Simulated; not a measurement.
# Ti2S2, PBE: a self-consistent calculation at fixed positions

Program: an electronic-structure code (development build), plane waves with its own PAW datasets. The cell is a known structure type with other elements put in, at an estimated volume. It was generated, and needn't be a real material.

## Input

Lengths are in Å, energies in eV and positions fractional. Keys for the starting density, mixing and convergence are left out.

```yaml
crystal:
  lattice:
    - [5.38865506, 2.69432753, 2.69432753]
    - [2.69432753, 5.38865506, 2.69432753]
    - [2.69432753, 2.69432753, 5.38865506]
  atoms:
    - { symbol: Ti, position: [0.0, 0.0, 0.0], spin: 2.0 }
    - { symbol: Ti, position: [0.5, 0.5, 0.5], spin: 2.0 }
    - { symbol: S, position: [0.25, 0.25, 0.25] }
    - { symbol: S, position: [0.75, 0.75, 0.75] }
kpoints:
  mp_grid: { grid: [6, 6, 6], shift: [0.0, 0.0, 0.0] }
magnetization:
  spin_polarized: true
scf:
  occupations: { method: fermi_dirac, width: 0.0102 }
hamiltonian:
  pseudopotentials: { kind: paw }
  xc: pbe
basis:
  ecutwfc: 420
```

## Result

- Free energy: -6807.3274 eV per cell, -1701.8318 eV per atom (its zero depends on the PAW datasets)
- Energy extrapolated to zero smearing: -6807.3259 eV per cell
- Valence electrons: 36
- k-points at the start of the run: 112 (the crystal's symmetry wasn't imposed)
- Spin: collinear
- Total spin moment of the cell: about 0.0 μB

Electrons near each atom are the smooth valence density's integral over a sphere (radii in Å: Ti 1.40, S 1.32). The spheres may overlap, only waves up to 11 Å⁻¹ are summed, and the values aren't ionic charges. The spin moments are the program's own, from other spheres that don't overlap.

| Atom | Electrons | Spin moment, μB |
|---|---|---|
| Ti 1 | 10.60 | -1.23 |
| Ti 2 | 10.60 | 1.23 |
| S 3 | 5.38 | 0.00 |
| S 4 | 5.38 | 0.00 |

Long-wave Fourier components of the smooth valence density, as the integral over the cell of the density times exp(-iG·r), in electrons:

| h k l | d, Å | Re | Im |
|---|---|---|---|
| 1 0 1 | 3.111 | 9.35 | 0.00 |
| 0 1 1 | 3.111 | 9.35 | 0.00 |
| 1 1 0 | 3.111 | 9.35 | 0.00 |
| 2 2 2 | 3.111 | 9.36 | 0.00 |
| 1 1 2 | 2.694 | 17.5 | 0.00 |
| 1 2 1 | 2.694 | 17.5 | 0.00 |
| 2 1 1 | 2.694 | 17.5 | 0.00 |
| 0 1 -1 | 1.905 | 10.4 | 0.00 |
| 1 0 -1 | 1.905 | 10.4 | 0.00 |
| 1 -1 0 | 1.905 | 10.4 | 0.00 |
| 3 2 3 | 1.905 | 10.4 | 0.00 |
| 2 3 3 | 1.905 | 10.4 | 0.00 |
| 3 3 2 | 1.905 | 10.4 | 0.00 |
| 0 0 2 | 1.625 | 6.91 | 0.00 |

This state isn't known to be the ground state.
